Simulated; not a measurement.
# KPdF6, PBE: a self-consistent calculation at fixed positions

Program: an electronic-structure code (development build), plane waves with its own PAW datasets. The cell is disordered. It was generated, and needn't be a real material.

## Input

Lengths are in Å, energies in eV and positions fractional. Keys for the starting density, mixing and convergence are left out.

```yaml
crystal:
  lattice:
    - [5.063097, 0.567482, -0.032801]
    - [0.026112, 4.651557, 0.572501]
    - [-0.602226, 0.157905, 4.897975]
  atoms:
    - { symbol: K, position: [0.173676, 0.863075, 0.948711] }
    - { symbol: Pd, position: [0.886448, 0.331389, 0.307697] }
    - { symbol: F, position: [0.457824, 0.303591, 0.087767] }
    - { symbol: F, position: [0.65357, 0.201842, 0.827538] }
    - { symbol: F, position: [0.640626, 0.98068, 0.556811] }
    - { symbol: F, position: [0.672028, 0.933261, 0.200214] }
    - { symbol: F, position: [0.903013, 0.432916, 0.760115] }
    - { symbol: F, position: [0.951794, 0.775237, 0.442202] }
kpoints:
  mp_grid: { grid: [4, 4, 4], shift: [0.0, 0.5, 0.5] }
magnetization:
  spin_polarized: false
scf:
  occupations: { method: fermi_dirac }
  lower_state_search: "off"
hamiltonian:
  pseudopotentials: { kind: paw }
  xc: pbe
basis:
  ecutwfc: 420
```

## Result

- Free energy: -13345.3822 eV per cell, -1668.1728 eV per atom (its zero depends on the PAW datasets)
- Energy extrapolated to zero smearing: -13345.1970 eV per cell
- Valence electrons: 69
- k-points at the start of the run: 32
- Spin: not polarised

Electrons near each atom are the smooth valence density's integral over a sphere (radii in Å: K 1.40, Pd 1.40, F 0.96). The spheres may overlap, only waves up to 11 Å⁻¹ are summed, and the values aren't ionic charges.

| Atom | Electrons |
|---|---|
| K 1 | 7.83 |
| Pd 2 | 16.73 |
| F 3 | 6.57 |
| F 4 | 6.49 |
| F 5 | 6.51 |
| F 6 | 6.56 |
| F 7 | 6.56 |
| F 8 | 6.59 |

Long-wave Fourier components of the smooth valence density, as its integral over the cell times exp(-iG·r), in electrons:

| h k l | d, Å | Re | Im |
|---|---|---|---|
| 1 0 0 | 5.008 | 9.08 | 23.2 |
| 0 0 1 | 4.829 | 0.09 | -9.14 |
| 0 1 0 | 4.588 | 4.10 | -12.6 |
| 1 0 -1 | 3.757 | -15.0 | -7.06 |
| 0 1 1 | 3.648 | -3.65 | -3.51 |
| 1 1 0 | 3.640 | -0.42 | 4.61 |
| 1 0 1 | 3.250 | -4.45 | -14.2 |
| 1 -1 0 | 3.174 | -21.6 | -2.93 |
| 0 1 -1 | 3.077 | 2.84 | -5.25 |
| 1 -1 -1 | 2.949 | -4.50 | -5.06 |
| 1 1 1 | 2.949 | 5.66 | 3.86 |
| 1 1 -1 | 2.867 | 10.9 | -0.43 |
| 2 0 0 | 2.504 | 3.68 | 2.99 |
| 1 -1 1 | 2.430 | 7.86 | -10.0 |

This state isn't known to be the ground state.
